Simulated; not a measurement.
# Si8Ir8, PBE: a self-consistent calculation at fixed positions

Program: an electronic-structure code (development build), plane waves with its own PAW datasets. The cell is a slab in vacuum. It was generated, and needn't be a real material.

## Input

Lengths are in Å, energies in eV and positions fractional. Keys for the starting density, mixing and convergence are left out.

```yaml
crystal:
  lattice:
    - [6.337572, 0.0, 0.0]
    - [-0.031623, 6.480674, 0.0]
    - [0.0, 0.0, 15.884873]
  atoms:
    - { symbol: Si, position: [0.553321, 0.992172, 0.133307] }
    - { symbol: Si, position: [0.580798, 0.752168, 0.317318] }
    - { symbol: Si, position: [0.08786, 0.212124, 0.066737] }
    - { symbol: Si, position: [0.068175, 0.964104, 0.252924] }
    - { symbol: Si, position: [0.918324, 0.609694, 0.049014] }
    - { symbol: Si, position: [0.926048, 0.36993, 0.229561] }
    - { symbol: Si, position: [0.438019, 0.589497, 0.158966] }
    - { symbol: Si, position: [0.418061, 0.325339, 0.343171] }
    - { symbol: Ir, position: [0.199621, 0.847019, 0.110321] }
    - { symbol: Ir, position: [0.200382, 0.613277, 0.27978] }
    - { symbol: Ir, position: [0.680397, 0.356584, 0.10745] }
    - { symbol: Ir, position: [0.683737, 0.112623, 0.288329] }
    - { symbol: Ir, position: [0.290575, 0.496472, 0.018686] }
    - { symbol: Ir, position: [0.302921, 0.233551, 0.198151] }
    - { symbol: Ir, position: [0.816886, 0.984274, 0.012173] }
    - { symbol: Ir, position: [0.792026, 0.714671, 0.186329] }
kpoints:
  mp_grid: { grid: [3, 3, 1], shift: [0.5, 0.5, 0.0] }
magnetization:
  spin_polarized: false
scf:
  occupations: { method: fermi_dirac }
  lower_state_search: "off"
hamiltonian:
  pseudopotentials: { kind: paw }
  xc: pbe
basis:
  ecutwfc: 420
```

## Result

- Free energy: -100567.0993 eV per cell, -6285.4437 eV per atom (its zero depends on the PAW datasets)
- Energy extrapolated to zero smearing: -100566.9553 eV per cell
- Valence electrons: 168
- k-points at the start of the run: 5
- Spin: not polarised

Electrons near each atom are the smooth valence density's integral over a sphere (radii in Å: Si 1.40, Ir 1.40). The spheres may overlap, only waves up to 11 Å⁻¹ are summed, and the values aren't ionic charges.

| Atom | Electrons |
|---|---|
| Si 1 | 3.68 |
| Si 2 | 3.14 |
| Si 3 | 3.57 |
| Si 4 | 3.48 |
| Si 5 | 3.60 |
| Si 6 | 3.60 |
| Si 7 | 4.15 |
| Si 8 | 3.29 |
| Ir 9 | 16.12 |
| Ir 10 | 16.02 |
| Ir 11 | 16.17 |
| Ir 12 | 15.99 |
| Ir 13 | 15.88 |
| Ir 14 | 16.23 |
| Ir 15 | 15.76 |
| Ir 16 | 16.26 |

Long-wave Fourier components of the smooth valence density, as the integral over the cell of the density times exp(-iG·r), in electrons:

| h k l | d, Å | Re | Im |
|---|---|---|---|
| 0 0 1 | 15.885 | 72.1 | -111 |
| 0 0 2 | 7.942 | -21.6 | -50.4 |
| 0 1 0 | 6.481 | -4.08 | 0.97 |
| 1 0 0 | 6.338 | -1.97 | -1.91 |
| 0 1 1 | 6.000 | -2.63 | 5.93 |
| 0 1 -1 | 6.000 | -2.48 | -0.20 |
| 1 0 1 | 5.886 | 3.25 | 4.74 |
| 1 0 -1 | 5.886 | 7.72 | -5.25 |
| 0 0 3 | 5.295 | 7.70 | 1.18 |
| 0 1 2 | 5.021 | 3.36 | 5.16 |
| 0 1 -2 | 5.021 | -2.81 | -2.38 |
| 1 0 2 | 4.954 | 5.07 | 0.19 |
| 1 0 -2 | 4.954 | 7.17 | 3.82 |
| 1 -1 0 | 4.542 | -0.90 | 4.85 |

This state isn't known to be the ground state.
